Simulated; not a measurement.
# CaMnO3, a composed functional: a self-consistent calculation at fixed positions

Program: an electronic-structure code (development build), plane waves with its own PAW datasets. The cell is a known structure type with other elements put in, at an estimated volume. It was generated, and needn't be a real material.

## Input

Lengths are in Å, energies in eV and positions fractional. Keys for the starting density, mixing and convergence are left out.

```yaml
crystal:
  lattice:
    - [3.966597, 0.0, 0.0]
    - [0.0, 3.966597, 0.0]
    - [0.0, 0.0, 3.966597]
  atoms:
    - { symbol: Ca, position: [0.0, 0.0, 0.0] }
    - { symbol: Mn, position: [0.5, 0.5, 0.5], spin: 3.15 }
    - { symbol: O, position: [0.5, 0.5, 0.0] }
    - { symbol: O, position: [0.0, 0.5, 0.5] }
    - { symbol: O, position: [0.5, 0.0, 0.5] }
  symmetry: { detect: false, time_reversal: true }
kpoints:
  mp_grid: { grid: [3, 3, 3], shift: [0, 0, 0] }
magnetization:
  spin_polarized: true
scf:
  occupations: { method: fermi_dirac }
hamiltonian:
  pseudopotentials: { kind: paw }
  xc:
    exchange: hjs_pbesol
    correlation: pbesol
    exx: { coeff: 0.343, omega: 0.207 }
basis:
  ecutwfc: 420
```

## Result

The hybrid ran on the mesh above. Its free energy and density were then corrected to a 5×5×5 mesh, by adding the change that a PBEsol run showed between the two meshes.

- Free energy: -7376.1449 eV per cell, -1475.2290 eV per atom (its zero depends on the PAW datasets)
- Valence electrons: 43
- k-points at the start of the run: 14
- Spin: collinear
- Total spin moment of the cell: about 3.8 μB

Electrons near each atom are the smooth valence density's integral over a sphere (radii in Å: Ca 1.40, Mn 1.40, O 0.95). The spheres may overlap, only waves up to 11 Å⁻¹ are summed, and the values aren't ionic charges. The spin moments are the program's own, from other spheres that don't overlap.

| Atom | Electrons | Spin moment, μB |
|---|---|---|
| Ca 1 | 8.23 | -0.01 |
| Mn 2 | 14.97 | 3.17 |
| O 3 | 5.67 | -0.08 |
| O 4 | 5.63 | 0.21 |
| O 5 | 5.63 | 0.21 |

Long-wave Fourier components of the smooth valence density, as its integral over the cell times exp(-iG·r), in electrons:

| h k l | d, Å | Re | Im |
|---|---|---|---|
| 0 0 1 | 3.967 | -9.91 | 0.00 |
| 0 1 0 | 3.967 | -10.1 | 0.00 |
| 1 0 0 | 3.967 | -10.1 | 0.00 |
| 0 1 1 | 2.805 | 10.6 | 0.00 |
| 0 1 -1 | 2.805 | 10.6 | 0.00 |
| 1 0 1 | 2.805 | 10.6 | 0.00 |
| 1 0 -1 | 2.805 | 10.6 | 0.00 |
| 1 1 0 | 2.805 | 10.7 | 0.00 |
| 1 -1 0 | 2.805 | 10.7 | 0.00 |
| 1 1 1 | 2.290 | 6.55 | 0.00 |
| 1 1 -1 | 2.290 | 6.55 | 0.00 |
| 1 -1 1 | 2.290 | 6.55 | 0.00 |
| 1 -1 -1 | 2.290 | 6.55 | 0.00 |
| 0 0 2 | 1.983 | 19.7 | 0.00 |

This state isn't known to be the ground state.
